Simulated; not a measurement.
# I2S2Tm2, PBE +U: a self-consistent calculation at fixed positions

Program: an electronic-structure code (development build), plane waves with its own PAW datasets. The cell is a known structure type with other elements put in, at an estimated volume. It was generated, and needn't be a real material.

## Input

Lengths are in Å, energies in eV and positions fractional. Keys for the starting density, mixing and convergence are left out.

```yaml
crystal:
  lattice:
    - [4.46176412, 0.0, 0.0]
    - [-2.23088206, 3.86400598, 0.0]
    - [0.0, -2.57600098, 10.70889217]
  atoms:
    - { symbol: I, position: [0.1159, 0.2318, 0.3477] }
    - { symbol: I, position: [0.8841, 0.7682, 0.6523] }
    - { symbol: S, position: [0.3017, 0.6034, 0.9051] }
    - { symbol: S, position: [0.6983, 0.3966, 0.0949] }
    - { symbol: Tm, position: [0.3885, 0.777, 0.1655], spin: 2.0 }
    - { symbol: Tm, position: [0.6115, 0.223, 0.8345], spin: 2.0 }
kpoints:
  mp_grid: { grid: [5, 5, 2], shift: [0.0, 0.5, 0.5] }
magnetization:
  spin_polarized: true
scf:
  occupations: { method: fermi_dirac, width: 0.0521 }
hamiltonian:
  pseudopotentials: { kind: paw }
  xc: pbe
  hubbard:
    projectors: all-electron-ortho-atomic
    sites: [{ species: Tm, l: f, u_eff: 2.8 }]
basis:
  ecutwfc: 420
```

## Result

- Free energy: -42661.5115 eV per cell, -7110.2519 eV per atom (its zero depends on the PAW datasets)
- Energy extrapolated to zero smearing: -42661.4951 eV per cell
- Valence electrons: 92
- k-points at the start of the run: 15
- Spin: collinear
- Total spin moment of the cell: about 3.9 μB

Electrons near each atom are the smooth valence density's integral over a sphere (radii in Å: I 1.40, S 1.32, Tm 1.40). The spheres may overlap, only waves up to 11 Å⁻¹ are summed, and the values aren't ionic charges. The spin moments are the program's own, from other spheres that don't overlap.

| Atom | Electrons | Spin moment, μB |
|---|---|---|
| I 1 | 15.11 | 0.06 |
| I 2 | 15.11 | 0.06 |
| S 3 | 5.43 | 0.10 |
| S 4 | 5.43 | 0.10 |
| Tm 5 | 20.73 | 1.74 |
| Tm 6 | 20.73 | 1.74 |

Long-wave Fourier components of the smooth valence density, as its integral over the cell times exp(-iG·r), in electrons:

| h k l | d, Å | Re | Im |
|---|---|---|---|
| 0 0 1 | 10.709 | 13.0 | 0.00 |
| 0 0 2 | 5.354 | -25.2 | 0.00 |
| 0 1 -1 | 3.836 | -11.2 | 0.00 |
| 1 0 0 | 3.836 | -11.2 | 0.00 |
| 1 -1 0 | 3.836 | -11.2 | 0.00 |
| 0 1 0 | 3.757 | 2.75 | 0.00 |
| 1 0 -1 | 3.757 | 2.75 | 0.00 |
| 1 -1 1 | 3.757 | 2.75 | 0.00 |
| 0 0 3 | 3.570 | -13.4 | 0.00 |
| 0 1 -2 | 3.482 | -52.2 | 0.00 |
| 1 0 1 | 3.482 | -52.2 | 0.00 |
| 1 -1 -1 | 3.482 | -52.2 | 0.00 |
| 0 1 1 | 3.311 | 5.21 | 0.00 |
| 1 0 -2 | 3.311 | 5.21 | 0.00 |

This state isn't known to be the ground state. An open f shell has many self-consistent states, and a run often ends in a higher one.
